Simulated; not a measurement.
# NbS2Ca, a composed functional: a self-consistent calculation at fixed positions

Program: an electronic-structure code (development build), plane waves with its own PAW datasets. The cell is a known structure type with other elements put in, at an estimated volume. It was generated, and needn't be a real material.

## Input

Lengths are in Å, energies in eV and positions fractional. Keys for the starting density, mixing and convergence are left out.

```yaml
crystal:
  lattice:
    - [1.856895, 3.216232, 0.0]
    - [-1.856895, 3.216232, 0.0]
    - [0.0, 0.0, 6.469043]
  atoms:
    - { symbol: Nb, position: [0.0, 0.0, 0.0], spin: 1.0 }
    - { symbol: S, position: [0.3333, 0.3334, 0.2247] }
    - { symbol: S, position: [0.6667, 0.6666, 0.7753] }
    - { symbol: Ca, position: [0.0, 0.0, 0.5] }
kpoints:
  mp_grid: { grid: [6, 6, 3], shift: [0, 0, 0] }
magnetization:
  spin_polarized: true
scf:
  occupations: { method: fermi_dirac }
hamiltonian:
  pseudopotentials: { kind: paw }
  xc:
    exchange: pbe
    correlation: pbe
    exx: { coeff: 0.296, omega: 0.121 }
basis:
  ecutwfc: 420
```

## Result

- Free energy: -8183.0246 eV per cell, -2045.7562 eV per atom (its zero depends on the PAW datasets)
- Energy extrapolated to zero smearing: -8183.0090 eV per cell
- Valence electrons: 35
- k-points at the start of the run: 34
- Spin: collinear, with every site's spin moment under 0.01 μB

Electrons near each atom are the smooth valence density's integral over a sphere (radii in Å: Nb 1.40, S 1.32, Ca 1.40). The spheres may overlap, only waves up to 11 Å⁻¹ are summed, and the values aren't ionic charges.

| Atom | Electrons |
|---|---|
| Nb 1 | 11.24 |
| S 2 | 5.54 |
| S 3 | 5.54 |
| Ca 4 | 8.57 |

Long-wave Fourier components of the smooth valence density, as its integral over the cell times exp(-iG·r), in electrons:

| h k l | d, Å | Re | Im |
|---|---|---|---|
| 0 0 1 | 6.469 | 4.19 | 0.00 |
| 0 0 2 | 3.235 | 7.32 | 0.00 |
| 0 1 0 | 3.216 | 10.3 | 0.00 |
| 1 0 0 | 3.216 | 10.3 | 0.00 |
| 1 1 0 | 3.216 | 10.3 | 0.00 |
| 0 1 1 | 2.880 | -3.61 | 0.00 |
| 0 1 -1 | 2.880 | 4.84 | 0.00 |
| 1 0 1 | 2.880 | -3.61 | 0.00 |
| 1 0 -1 | 2.880 | 4.84 | 0.00 |
| 1 1 1 | 2.880 | 4.84 | 0.00 |
| 1 1 -1 | 2.880 | -3.61 | 0.00 |
| 0 1 2 | 2.281 | 9.53 | 0.00 |
| 0 1 -2 | 2.281 | 10.7 | 0.00 |
| 1 0 2 | 2.281 | 9.53 | 0.00 |

A later search on this cell and these settings reached a state 49 meV per atom lower, so the state above isn't the ground state.
